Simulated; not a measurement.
# B4Cu4Pr3, a composed functional: a self-consistent calculation at fixed positions

Program: an electronic-structure code (development build), plane waves with its own PAW datasets. The cell is a known structure type with other elements put in, at an estimated volume. It was generated, and needn't be a real material.

## Input

Lengths are in Å, energies in eV and positions fractional. Keys for the starting density, mixing and convergence are left out.

```yaml
crystal:
  lattice:
    - [0.0, 0.0, 3.94002515]
    - [0.0, -6.2374977, 0.0]
    - [6.5396203, 3.11874835, -1.97001257]
  atoms:
    - { symbol: B, position: [0.215, 0.715, 0.43] }
    - { symbol: B, position: [0.785, 0.285, 0.57] }
    - { symbol: Cu, position: [0.331, 0.147, 0.662] }
    - { symbol: Cu, position: [0.669, 0.853, 0.338] }
    - { symbol: Cu, position: [0.331, 0.515, 0.662] }
    - { symbol: Cu, position: [0.669, 0.485, 0.338] }
    - { symbol: B, position: [0.5, 0.838, 0.0] }
    - { symbol: B, position: [0.5, 0.162, 0.0] }
    - { symbol: Pr, position: [0.123, 0.123, 0.246] }
    - { symbol: Pr, position: [0.877, 0.877, 0.754] }
    - { symbol: Pr, position: [0.0, 0.5, 0.0] }
kpoints:
  mp_grid: { grid: [5, 3, 3], shift: [0.5, 0.0, 0.0] }
magnetization:
  spin_polarized: false
scf:
  occupations: { method: cold, width: 0.0135 }
  lower_state_search: "off"
hamiltonian:
  pseudopotentials: { kind: paw }
  xc:
    exchange: { pbe: { weight: 1.0, kappa: 0.816, mu: 0.1483 } }
    correlation: pbesol
basis:
  ecutwfc: 420
```

## Result

- Free energy: -47621.2224 eV per cell, -4329.2020 eV per atom (its zero depends on the PAW datasets)
- Energy extrapolated to zero smearing: -47621.2221 eV per cell
- Valence electrons: 127
- k-points at the start of the run: 16
- Spin: not polarised

Electrons near each atom are the smooth valence density's integral over a sphere (radii in Å: B 1.15, Cu 1.40, Pr 1.40). The spheres may overlap, only waves up to 11 Å⁻¹ are summed, and the values aren't ionic charges.

| Atom | Electrons |
|---|---|
| B 1 | 2.50 |
| B 2 | 2.50 |
| Cu 3 | 18.76 |
| Cu 4 | 18.76 |
| Cu 5 | 18.76 |
| Cu 6 | 18.76 |
| B 7 | 2.66 |
| B 8 | 2.66 |
| Pr 9 | 10.56 |
| Pr 10 | 10.56 |
| Pr 11 | 10.48 |

Long-wave Fourier components of the smooth valence density, as its integral over the cell times exp(-iG·r), in electrons:

| h k l | d, Å | Re | Im |
|---|---|---|---|
| 0 0 1 | 6.540 | -25.8 | 0.00 |
| 0 1 0 | 5.630 | -7.85 | 0.00 |
| 0 1 -1 | 5.630 | -7.85 | 0.00 |
| 1 0 -1 | 3.773 | -16.0 | 0.00 |
| 1 0 0 | 3.773 | -16.0 | 0.00 |
| 0 1 1 | 3.573 | 12.7 | 0.00 |
| 0 1 -2 | 3.573 | 12.7 | 0.00 |
| 1 1 -1 | 3.331 | 26.0 | 0.00 |
| 1 -1 0 | 3.331 | 26.0 | 0.00 |
| 0 0 2 | 3.270 | -28.3 | 0.00 |
| 0 2 -1 | 3.119 | -20.7 | 0.00 |
| 1 1 -2 | 2.968 | -16.4 | 0.00 |
| 1 1 0 | 2.968 | -16.4 | 0.00 |
| 1 -1 1 | 2.968 | -16.4 | 0.00 |

This state isn't known to be the ground state.
